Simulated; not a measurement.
# Th4Se12Mn4, PBE: a self-consistent calculation at fixed positions

Program: an electronic-structure code (development build), plane waves with its own PAW datasets. The cell is disordered. It was generated, and needn't be a real material.

## Input

Lengths are in Å, energies in eV and positions fractional. Keys for the starting density, mixing and convergence are left out.

```yaml
crystal:
  lattice:
    - [6.641379, -0.113339, 1.026171]
    - [-0.384882, 8.60151, 0.563998]
    - [1.642273, 0.212355, 8.841557]
  atoms:
    - { symbol: Th, position: [0.386236, 0.982555, 0.508213] }
    - { symbol: Th, position: [0.893533, 0.440294, 0.868082] }
    - { symbol: Th, position: [0.941939, 0.130377, 0.406388] }
    - { symbol: Th, position: [0.578733, 0.102581, 0.820018] }
    - { symbol: Se, position: [0.469411, 0.594799, 0.294428] }
    - { symbol: Se, position: [0.060345, 0.107616, 0.803959] }
    - { symbol: Se, position: [0.824841, 0.127478, 0.095446] }
    - { symbol: Se, position: [0.396349, 0.43333, 0.817166] }
    - { symbol: Mn, position: [0.877466, 0.811617, 0.90798], spin: 4.5 }
    - { symbol: Mn, position: [0.137978, 0.931977, 0.073066], spin: 4.5 }
    - { symbol: Mn, position: [0.485217, 0.300476, 0.176796], spin: 4.5 }
    - { symbol: Mn, position: [0.511985, 0.889511, 0.148942], spin: 4.5 }
    - { symbol: Se, position: [0.245279, 0.334701, 0.530414] }
    - { symbol: Se, position: [0.779273, 0.808303, 0.30915] }
    - { symbol: Se, position: [0.135022, 0.373999, 0.107445] }
    - { symbol: Se, position: [0.108908, 0.64374, 0.233279] }
    - { symbol: Se, position: [0.264105, 0.62431, 0.591147] }
    - { symbol: Se, position: [0.612455, 0.481667, 0.514455] }
    - { symbol: Se, position: [0.701573, 0.753895, 0.613929] }
    - { symbol: Se, position: [0.49065, 0.627714, 0.997804] }
kpoints:
  mp_grid: { grid: [3, 2, 2], shift: [0.0, 0.5, 0.5] }
magnetization:
  spin_polarized: true
scf:
  occupations: { method: gaussian, width: 0.2029 }
hamiltonian:
  pseudopotentials: { kind: paw }
  xc: pbe
basis:
  ecutwfc: 420
```

## Result

- Free energy: -134156.1611 eV per cell, -6707.8081 eV per atom (its zero depends on the PAW datasets)
- Energy extrapolated to zero smearing: -134155.9723 eV per cell
- Valence electrons: 300
- k-points at the start of the run: 6
- Spin: collinear

Electrons near each atom are the smooth valence density's integral over a sphere (radii in Å: Th 1.40, Se 1.40, Mn 1.40). The spheres may overlap, only waves up to 11 Å⁻¹ are summed, and the values aren't ionic charges. The spin moments are the program's own, from other spheres that don't overlap.

| Atom | Electrons | Spin moment, μB |
|---|---|---|
| Th 1 | 8.49 | 0.05 |
| Th 2 | 8.50 | -0.07 |
| Th 3 | 8.47 | -0.06 |
| Th 4 | 8.48 | 0.02 |
| Se 5 | 15.06 | 0.00 |
| Se 6 | 15.06 | 0.00 |
| Se 7 | 15.06 | 0.01 |
| Se 8 | 15.03 | 0.02 |
| Mn 9 | 13.91 | -3.90 |
| Mn 10 | 14.00 | 3.76 |
| Mn 11 | 13.90 | 3.91 |
| Mn 12 | 14.12 | -3.46 |
| Se 13 | 15.03 | 0.02 |
| Se 14 | 15.09 | 0.03 |
| Se 15 | 15.06 | 0.01 |
| Se 16 | 14.92 | -0.03 |
| Se 17 | 15.11 | 0.02 |
| Se 18 | 14.99 | 0.02 |
| Se 19 | 14.87 | 0.02 |
| Se 20 | 15.01 | 0.05 |

Long-wave Fourier components of the smooth valence density, as its integral over the cell times exp(-iG·r), in electrons:

| h k l | d, Å | Re | Im |
|---|---|---|---|
| 0 1 0 | 8.572 | -21.6 | 17.6 |
| 0 0 1 | 8.447 | 20.4 | -22.1 |
| 0 1 1 | 6.350 | 37.5 | -11.5 |
| 1 0 0 | 6.323 | -20.7 | -10.3 |
| 1 0 1 | 6.148 | 20.0 | 9.89 |
| 0 1 -1 | 5.731 | 7.58 | -4.92 |
| 1 -1 0 | 5.301 | 59.8 | 45.3 |
| 1 -1 1 | 5.008 | -1.34 | 20.7 |
| 1 1 1 | 4.983 | 23.3 | 1.86 |
| 1 1 0 | 4.900 | 14.3 | 18.1 |
| 1 0 -1 | 4.402 | 17.5 | -3.11 |
| 0 2 0 | 4.286 | 0.01 | 0.19 |
| 1 0 2 | 4.228 | -28.4 | 11.0 |
| 0 0 2 | 4.223 | 6.16 | -28.8 |

This state isn't known to be the ground state.
